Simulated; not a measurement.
# Ba4Sb4Zn2, PBE: a self-consistent calculation at fixed positions

Program: an electronic-structure code (development build), plane waves with its own PAW datasets. The cell is strained, with displaced atoms. It was generated, and needn't be a real material.

## Input

Lengths are in Å, energies in eV and positions fractional. Keys for the starting density, mixing and convergence are left out.

```yaml
crystal:
  lattice:
    - [0.000581, -0.002788, 7.1945]
    - [7.312075, -3.718418, 3.599281]
    - [7.309838, 3.715165, -3.5981]
  atoms:
    - { symbol: Ba, position: [0.286645, 0.066283, 0.650626] }
    - { symbol: Ba, position: [0.703357, 0.930584, 0.331246] }
    - { symbol: Ba, position: [0.199298, 0.673024, 0.049808] }
    - { symbol: Ba, position: [0.833292, 0.301859, 0.952584] }
    - { symbol: Sb, position: [0.3114, 0.793005, 0.433384] }
    - { symbol: Sb, position: [0.711733, 0.182457, 0.60137] }
    - { symbol: Sb, position: [0.213015, 0.397959, 0.822186] }
    - { symbol: Sb, position: [0.76855, 0.607312, 0.179855] }
    - { symbol: Zn, position: [0.249688, 0.483071, 0.512225] }
    - { symbol: Zn, position: [0.730117, 0.516126, 0.485261] }
kpoints:
  mp_grid: { grid: [4, 3, 3], shift: [0.5, 0.0, 0.0] }
magnetization:
  spin_polarized: false
scf:
  occupations: { method: gaussian, width: 0.0797 }
  lower_state_search: "off"
hamiltonian:
  pseudopotentials: { kind: paw }
  xc: pbe
basis:
  ecutwfc: 420
```

## Result

- Free energy: -56382.7579 eV per cell, -5638.2758 eV per atom (its zero depends on the PAW datasets)
- Energy extrapolated to zero smearing: -56382.7579 eV per cell
- Valence electrons: 124
- k-points at the start of the run: 18
- Spin: not polarised

Electrons near each atom are the smooth valence density's integral over a sphere (radii in Å: Ba 1.40, Sb 1.40, Zn 1.40). The spheres may overlap, only waves up to 11 Å⁻¹ are summed, and the values aren't ionic charges.

| Atom | Electrons |
|---|---|
| Ba 1 | 7.33 |
| Ba 2 | 7.33 |
| Ba 3 | 7.32 |
| Ba 4 | 7.33 |
| Sb 5 | 13.14 |
| Sb 6 | 13.12 |
| Sb 7 | 13.13 |
| Sb 8 | 13.13 |
| Zn 9 | 11.09 |
| Zn 10 | 11.13 |

Long-wave Fourier components of the smooth valence density, as its integral over the cell times exp(-iG·r), in electrons:

| h k l | d, Å | Re | Im |
|---|---|---|---|
| 0 1 1 | 7.311 | 29.1 | -0.34 |
| 0 1 0 | 6.626 | -26.0 | 0.66 |
| 0 0 1 | 6.623 | -26.9 | 1.72 |
| 1 1 0 | 6.456 | 1.09 | -1.41 |
| 1 0 -1 | 6.455 | -2.52 | -1.40 |
| 1 1 -1 | 5.171 | 2.07 | -0.57 |
| 1 0 0 | 5.167 | -2.69 | 0.07 |
| 1 2 0 | 4.223 | 24.4 | 1.26 |
| 1 0 -2 | 4.221 | -19.6 | -6.24 |
| 1 -1 -1 | 4.220 | 20.6 | 3.08 |
| 1 1 1 | 4.219 | -23.8 | 2.30 |
| 0 2 1 | 4.076 | -20.1 | 0.25 |
| 0 1 2 | 4.075 | -17.6 | 0.17 |
| 1 2 1 | 4.035 | 0.24 | 0.96 |

This state isn't known to be the ground state.
